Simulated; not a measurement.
# Mn2S4, HSE06: a self-consistent calculation at fixed positions

Program: an electronic-structure code (development build), plane waves with its own PAW datasets. The cell is a known structure type with other elements put in, at an estimated volume. It was generated, and needn't be a real material.

## Input

Lengths are in Å, energies in eV and positions fractional. Keys for the starting density, mixing and convergence are left out.

```yaml
crystal:
  lattice:
    - [1.542956, 2.672478, 0.0]
    - [-1.542956, 2.672478, 0.0]
    - [0.0, 0.0, 12.25664]
  atoms:
    - { symbol: Mn, position: [0.33333, 0.33334, 0.25], spin: 4.5 }
    - { symbol: Mn, position: [0.66666, 0.66667, 0.75], spin: 4.5 }
    - { symbol: S, position: [0.33333, 0.33334, 0.621] }
    - { symbol: S, position: [0.66666, 0.66667, 0.121] }
    - { symbol: S, position: [0.33333, 0.33334, 0.879] }
    - { symbol: S, position: [0.66667, 0.66667, 0.379] }
kpoints:
  mp_grid: { grid: [7, 7, 2], shift: [0, 0, 0] }
magnetization:
  spin_polarized: true
scf:
  occupations: { method: methfessel_paxton, width: 0.2668 }
hamiltonian:
  pseudopotentials: { kind: paw }
  xc: hse06
total_charge: -1
basis:
  ecutwfc: 420
```

## Result

- Free energy: -11397.9465 eV per cell, -1899.6577 eV per atom (its zero depends on the PAW datasets)
- Energy extrapolated to zero smearing: -11397.9500 eV per cell
- Valence electrons: 55
- k-points at the start of the run: 16
- Spin: collinear
- Total spin moment of the cell: about 7.0 μB

Electrons near each atom are the smooth valence density's integral over a sphere (radii in Å: Mn 1.40, S 1.32). The spheres may overlap, only waves up to 11 Å⁻¹ are summed, and the values aren't ionic charges. The spin moments are the program's own, from other spheres that don't overlap.

| Atom | Electrons | Spin moment, μB |
|---|---|---|
| Mn 1 | 14.76 | 3.63 |
| Mn 2 | 14.76 | 3.63 |
| S 3 | 5.45 | -0.18 |
| S 4 | 5.45 | -0.18 |
| S 5 | 5.45 | -0.18 |
| S 6 | 5.45 | -0.18 |

Long-wave Fourier components of the smooth valence density, as its integral over the cell times exp(-iG·r), in electrons:

| h k l | d, Å | Re | Im |
|---|---|---|---|
| 0 0 2 | 6.128 | -25.9 | 0.00 |
| 0 0 4 | 3.064 | 9.99 | 0.00 |
| 0 1 0 | 2.672 | -13.9 | 0.00 |
| 1 0 0 | 2.672 | -13.9 | 0.00 |
| 1 1 0 | 2.672 | -13.9 | 0.00 |
| 1 0 1 | 2.611 | -11.6 | 0.00 |
| 1 0 -1 | 2.611 | 11.6 | 0.00 |
| 1 1 1 | 2.611 | 11.6 | 0.00 |
| 1 1 -1 | 2.611 | -11.6 | 0.00 |
| 0 1 1 | 2.611 | -11.6 | 0.00 |
| 0 1 -1 | 2.611 | 11.6 | 0.00 |
| 1 0 2 | 2.450 | 8.94 | 0.00 |
| 1 0 -2 | 2.450 | 8.94 | 0.00 |
| 0 1 2 | 2.450 | 8.94 | 0.00 |

This state isn't known to be the ground state.
